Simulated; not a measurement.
# PtMn, PBE: a self-consistent calculation at fixed positions

Program: an electronic-structure code (development build), plane waves with its own PAW datasets. The cell matches entry 1523307 of the Crystallography Open Database, at 0.996 times its volume per atom.

## Input

Lengths are in Å, energies in eV and positions fractional. Keys for the starting density, mixing and convergence are left out.

```yaml
crystal:
  lattice:
    - [2.825775, 0.0, 0.0]
    - [0.0, 2.825775, 0.0]
    - [0.0, 0.0, 3.654536]
  atoms:
    - { symbol: Pt, position: [0.5, 0.5, 0.5] }
    - { symbol: Mn, position: [0.0, 0.0, 0.0] }
kpoints:
  mp_grid: { grid: [6, 6, 5], shift: [0.5, 0.5, 0.0] }
magnetization:
  spin_polarized: false
scf:
  occupations: { method: cold, width: 0.1208 }
  lower_state_search: "off"
hamiltonian:
  pseudopotentials: { kind: paw }
  xc: pbe
basis:
  ecutwfc: 420
```

## Result

- Free energy: -16421.5525 eV per cell, -8210.7762 eV per atom (its zero depends on the PAW datasets)
- Energy extrapolated to zero smearing: -16421.5546 eV per cell
- Valence electrons: 33
- k-points at the start of the run: 18
- Spin: not polarised

Electrons near each atom are the smooth valence density's integral over a sphere (radii in Å: Pt 1.40, Mn 1.40). The spheres may overlap, only waves up to 11 Å⁻¹ are summed, and the values aren't ionic charges.

| Atom | Electrons |
|---|---|
| Pt 1 | 17.03 |
| Mn 2 | 14.50 |

Long-wave Fourier components of the smooth valence density, as its integral over the cell times exp(-iG·r), in electrons:

| h k l | d, Å | Re | Im |
|---|---|---|---|
| 0 0 1 | 3.655 | -1.08 | 0.00 |
| 0 1 0 | 2.826 | -0.22 | 0.00 |
| 1 0 0 | 2.826 | -0.22 | 0.00 |
| 0 1 1 | 2.236 | 15.8 | 0.00 |
| 0 1 -1 | 2.236 | 15.8 | 0.00 |
| 1 0 1 | 2.236 | 15.8 | 0.00 |
| 1 0 -1 | 2.236 | 15.8 | 0.00 |
| 1 1 0 | 1.998 | 13.8 | 0.00 |
| 1 -1 0 | 1.998 | 13.8 | 0.00 |
| 0 0 2 | 1.827 | 12.1 | 0.00 |
| 1 1 1 | 1.753 | 1.53 | 0.00 |
| 1 1 -1 | 1.753 | 1.53 | 0.00 |
| 1 -1 1 | 1.753 | 1.53 | 0.00 |
| 1 -1 -1 | 1.753 | 1.53 | 0.00 |

This state isn't known to be the ground state.
